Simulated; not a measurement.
# YS, a composed functional: a self-consistent calculation at fixed positions

Program: an electronic-structure code (development build), plane waves with its own PAW datasets. The cell is a known structure type with other elements put in, at an estimated volume. It was generated, and needn't be a real material.

## Input

Lengths are in Å, energies in eV and positions fractional. Keys for the starting density, mixing and convergence are left out.

```yaml
crystal:
  lattice:
    - [0.0, 2.707062, 2.707062]
    - [2.707062, 0.0, 2.707062]
    - [2.707062, 2.707062, 0.0]
  atoms:
    - { symbol: "Y", position: [0.5, 0.5, 0.5] }
    - { symbol: S, position: [0.0, 0.0, 0.0] }
kpoints:
  mp_grid: { grid: [6, 6, 6], shift: [0.0, 0.0, 0.0] }
magnetization:
  spin_polarized: false
scf:
  occupations: { method: fermi_dirac }
  lower_state_search: "off"
hamiltonian:
  pseudopotentials: { kind: paw }
  xc: { exchange: r2scan, correlation: pbesol }
basis:
  ecutwfc: 500
```

## Result

- Free energy: -4779.8913 eV per cell, -2389.9457 eV per atom (its zero depends on the PAW datasets)
- Energy extrapolated to zero smearing: -4779.8838 eV per cell
- Valence electrons: 17
- k-points at the start of the run: 16
- Spin: not polarised

Electrons near each atom are the smooth valence density's integral over a sphere (radii in Å: Y 1.40, S 1.32). The spheres may overlap, only waves up to 11 Å⁻¹ are summed, and the values aren't ionic charges.

| Atom | Electrons |
|---|---|
| Y 1 | 9.01 |
| S 2 | 5.66 |

Long-wave Fourier components of the smooth valence density, as its integral over the cell times exp(-iG·r), in electrons:

| h k l | d, Å | Re | Im |
|---|---|---|---|
| 0 0 1 | 3.126 | -2.62 | 0.00 |
| 0 1 0 | 3.126 | -2.62 | 0.00 |
| 1 0 0 | 3.126 | -2.62 | 0.00 |
| 1 1 1 | 3.126 | -2.62 | 0.00 |
| 0 1 1 | 2.707 | 6.84 | 0.00 |
| 1 0 1 | 2.707 | 6.84 | 0.00 |
| 1 1 0 | 2.707 | 6.84 | 0.00 |
| 0 1 -1 | 1.914 | 3.19 | 0.00 |
| 1 0 -1 | 1.914 | 3.19 | 0.00 |
| 1 1 2 | 1.914 | 3.19 | 0.00 |
| 1 2 1 | 1.914 | 3.19 | 0.00 |
| 1 -1 0 | 1.914 | 3.19 | 0.00 |
| 2 1 1 | 1.914 | 3.19 | 0.00 |
| 0 1 2 | 1.632 | -1.60 | 0.00 |

This state isn't known to be the ground state.
